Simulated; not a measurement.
# B2Co3Hf, BLYP: a self-consistent calculation at fixed positions

Program: an electronic-structure code (development build), plane waves with its own PAW datasets. The cell is strained, with displaced atoms. It was generated, and needn't be a real material.

## Input

Lengths are in Å, energies in eV and positions fractional. Keys for the starting density, mixing and convergence are left out.

```yaml
crystal:
  lattice:
    - [2.57083, 4.469966, -0.059212]
    - [-2.353028, 4.344218, -0.098329]
    - [0.024537, -0.057055, 3.074225]
  atoms:
    - { symbol: B, position: [0.352412, 0.34682, 0.009843] }
    - { symbol: B, position: [0.632898, 0.683145, 0.9887] }
    - { symbol: Co, position: [0.468407, 0.540558, 0.498505] }
    - { symbol: Co, position: [0.515748, 0.992482, 0.458943] }
    - { symbol: Co, position: [0.000631, 0.529853, 0.518067] }
    - { symbol: Hf, position: [0.021467, 0.993471, 0.990689] }
kpoints:
  mp_grid: { grid: [4, 4, 6], shift: [0.5, 0.0, 0.5] }
magnetization:
  spin_polarized: false
scf:
  occupations: { method: cold, width: 0.2731 }
  lower_state_search: "off"
hamiltonian:
  pseudopotentials: { kind: paw }
  xc: blyp
basis:
  ecutwfc: 420
```

## Result

- Free energy: -31462.4637 eV per cell, -5243.7439 eV per atom (its zero depends on the PAW datasets)
- Energy extrapolated to zero smearing: -31462.4724 eV per cell
- Valence electrons: 83
- k-points at the start of the run: 48
- Spin: not polarised

Electrons near each atom are the smooth valence density's integral over a sphere (radii in Å: B 1.15, Co 1.39, Hf 1.40). The spheres may overlap, only waves up to 11 Å⁻¹ are summed, and the values aren't ionic charges.

| Atom | Electrons |
|---|---|
| B 1 | 2.97 |
| B 2 | 3.11 |
| Co 3 | 17.52 |
| Co 4 | 17.43 |
| Co 5 | 17.13 |
| Hf 6 | 23.93 |

Long-wave Fourier components of the smooth valence density, as its integral over the cell times exp(-iG·r), in electrons:

| h k l | d, Å | Re | Im |
|---|---|---|---|
| 1 1 0 | 4.401 | 5.09 | 0.83 |
| 1 0 0 | 4.389 | 3.92 | -4.49 |
| 0 1 0 | 4.204 | 4.97 | 8.13 |
| 0 0 1 | 3.072 | -17.5 | -0.91 |
| 2 1 0 | 2.578 | 5.68 | -4.64 |
| 1 1 -1 | 2.564 | 25.4 | -6.00 |
| 1 0 -1 | 2.521 | 24.3 | -6.12 |
| 0 1 -1 | 2.520 | 25.6 | -1.58 |
| 1 0 1 | 2.514 | 24.8 | 4.33 |
| 1 1 1 | 2.477 | 24.9 | -1.04 |
| 1 2 0 | 2.465 | 5.22 | -1.71 |
| 1 -1 0 | 2.459 | 4.43 | 2.16 |
| 0 1 1 | 2.443 | 24.6 | -7.89 |
| 2 2 0 | 2.200 | 42.3 | -8.48 |

This state isn't known to be the ground state.
